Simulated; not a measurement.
# Sr2Ag2Cl2, PBE: a self-consistent calculation at fixed positions

Program: an electronic-structure code (development build), plane waves with its own PAW datasets. The cell is a known structure type with other elements put in, at an estimated volume. It was generated, and needn't be a real material.

## Input

Lengths are in Å, energies in eV and positions fractional. Keys for the starting density, mixing and convergence are left out.

```yaml
crystal:
  lattice:
    - [4.630065, 0.0, 0.0]
    - [-2.315032, 4.009754, 0.0]
    - [0.0, 0.0, 8.476013]
  atoms:
    - { symbol: Sr, position: [0.0, 0.0, 0.0] }
    - { symbol: Sr, position: [0.0, 0.0, 0.5] }
    - { symbol: Ag, position: [0.3333, 0.6667, 0.75] }
    - { symbol: Ag, position: [0.6666, 0.3333, 0.25] }
    - { symbol: Cl, position: [0.3333, 0.6667, 0.25] }
    - { symbol: Cl, position: [0.6666, 0.3333, 0.75] }
kpoints:
  mp_grid: { grid: [5, 5, 2], shift: [0.0, 0.0, 0.5] }
magnetization:
  spin_polarized: false
scf:
  occupations: { method: fermi_dirac, width: 0.0117 }
  lower_state_search: "off"
hamiltonian:
  pseudopotentials: { kind: paw }
  xc: pbe
basis:
  ecutwfc: 420
```

## Result

- Free energy: -24431.6394 eV per cell, -4071.9399 eV per atom (its zero depends on the PAW datasets)
- Energy extrapolated to zero smearing: -24431.6370 eV per cell
- Valence electrons: 72
- k-points at the start of the run: 9
- Spin: not polarised

Electrons near each atom are the smooth valence density's integral over a sphere (radii in Å: Sr 1.40, Ag 1.40, Cl 1.28). The spheres may overlap, only waves up to 11 Å⁻¹ are summed, and the values aren't ionic charges.

| Atom | Electrons |
|---|---|
| Sr 1 | 7.98 |
| Sr 2 | 7.98 |
| Ag 3 | 18.09 |
| Ag 4 | 18.09 |
| Cl 5 | 6.22 |
| Cl 6 | 6.22 |

Long-wave Fourier components of the smooth valence density, as its integral over the cell times exp(-iG·r), in electrons:

| h k l | d, Å | Re | Im |
|---|---|---|---|
| 0 0 2 | 4.238 | -27.9 | 0.00 |
| 0 1 0 | 4.010 | -7.59 | 0.00 |
| 1 0 0 | 4.010 | -7.60 | -0.01 |
| 1 -1 0 | 4.010 | -7.60 | -0.01 |
| 0 1 1 | 3.625 | -17.1 | 0.00 |
| 0 1 -1 | 3.625 | 17.1 | 0.00 |
| 1 0 1 | 3.625 | 17.1 | 0.01 |
| 1 0 -1 | 3.625 | -17.1 | -0.01 |
| 1 -1 1 | 3.625 | -17.1 | -0.01 |
| 1 -1 -1 | 3.625 | 17.1 | 0.01 |
| 0 1 2 | 2.913 | 24.6 | 0.00 |
| 0 1 -2 | 2.913 | 24.6 | 0.00 |
| 1 0 2 | 2.913 | 24.6 | 0.00 |
| 1 0 -2 | 2.913 | 24.6 | 0.00 |

This state isn't known to be the ground state.
